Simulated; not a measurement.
# Cd2Se2, a composed functional: a self-consistent calculation at fixed positions

Program: an electronic-structure code (development build), plane waves with its own PAW datasets. The cell is a known structure type with other elements put in, then strained and with its atoms displaced. It was generated, and needn't be a real material.

## Input

Lengths are in Å, energies in eV and positions fractional. Keys for the starting density, mixing and convergence are left out.

```yaml
crystal:
  lattice:
    - [0.021078, 6.548128, -0.000897]
    - [6.282118, 0.021078, 0.034061]
    - [3.122849, 3.28536, -5.306999]
  atoms:
    - { symbol: Cd, position: [0.09681, 0.127226, 0.774344] }
    - { symbol: Cd, position: [0.878813, 0.884442, 0.258696] }
    - { symbol: Se, position: [0.334587, 0.326676, 0.328025] }
    - { symbol: Se, position: [0.667583, 0.671919, 0.678881] }
kpoints:
  mp_grid: { grid: [3, 4, 4], shift: [0.5, 0.0, 0.0] }
magnetization:
  spin_polarized: false
scf:
  occupations: { method: gaussian, width: 0.0156 }
  lower_state_search: "off"
hamiltonian:
  pseudopotentials: { kind: paw }
  xc: { exchange: r2scan, correlation: pbesol }
basis:
  ecutwfc: 500
```

## Result

- Free energy: -27518.4317 eV per cell, -6879.6079 eV per atom (its zero depends on the PAW datasets)
- Energy extrapolated to zero smearing: -27518.4306 eV per cell
- Valence electrons: 72
- k-points at the start of the run: 26
- Spin: not polarised

Electrons near each atom are the smooth valence density's integral over a sphere (radii in Å: Cd 1.40, Se 1.40). The spheres may overlap, only waves up to 11 Å⁻¹ are summed, and the values aren't ionic charges.

| Atom | Electrons |
|---|---|
| Cd 1 | 18.75 |
| Cd 2 | 18.87 |
| Se 3 | 14.83 |
| Se 4 | 14.97 |

Long-wave Fourier components of the smooth valence density, as its integral over the cell times exp(-iG·r), in electrons:

| h k l | d, Å | Re | Im |
|---|---|---|---|
| 1 0 1 | 5.578 | 7.88 | -0.21 |
| 1 0 0 | 5.577 | 12.7 | 2.18 |
| 0 1 0 | 5.436 | 11.9 | -0.96 |
| 0 1 1 | 5.385 | 8.60 | -3.24 |
| 0 0 1 | 5.323 | -11.0 | 0.10 |
| 1 1 1 | 4.548 | 59.3 | -2.73 |
| 1 -1 0 | 4.518 | 59.1 | 3.39 |
| 1 1 0 | 3.471 | -8.95 | 0.17 |
| 1 -1 1 | 3.458 | -12.2 | 0.38 |
| 1 1 2 | 3.445 | -9.35 | 0.53 |
| 1 -1 -1 | 3.431 | -6.19 | 0.68 |
| 2 0 1 | 3.274 | 50.9 | 0.58 |
| 0 2 1 | 3.141 | 49.4 | -5.18 |
| 1 0 2 | 3.120 | 3.00 | 1.43 |

This state isn't known to be the ground state.
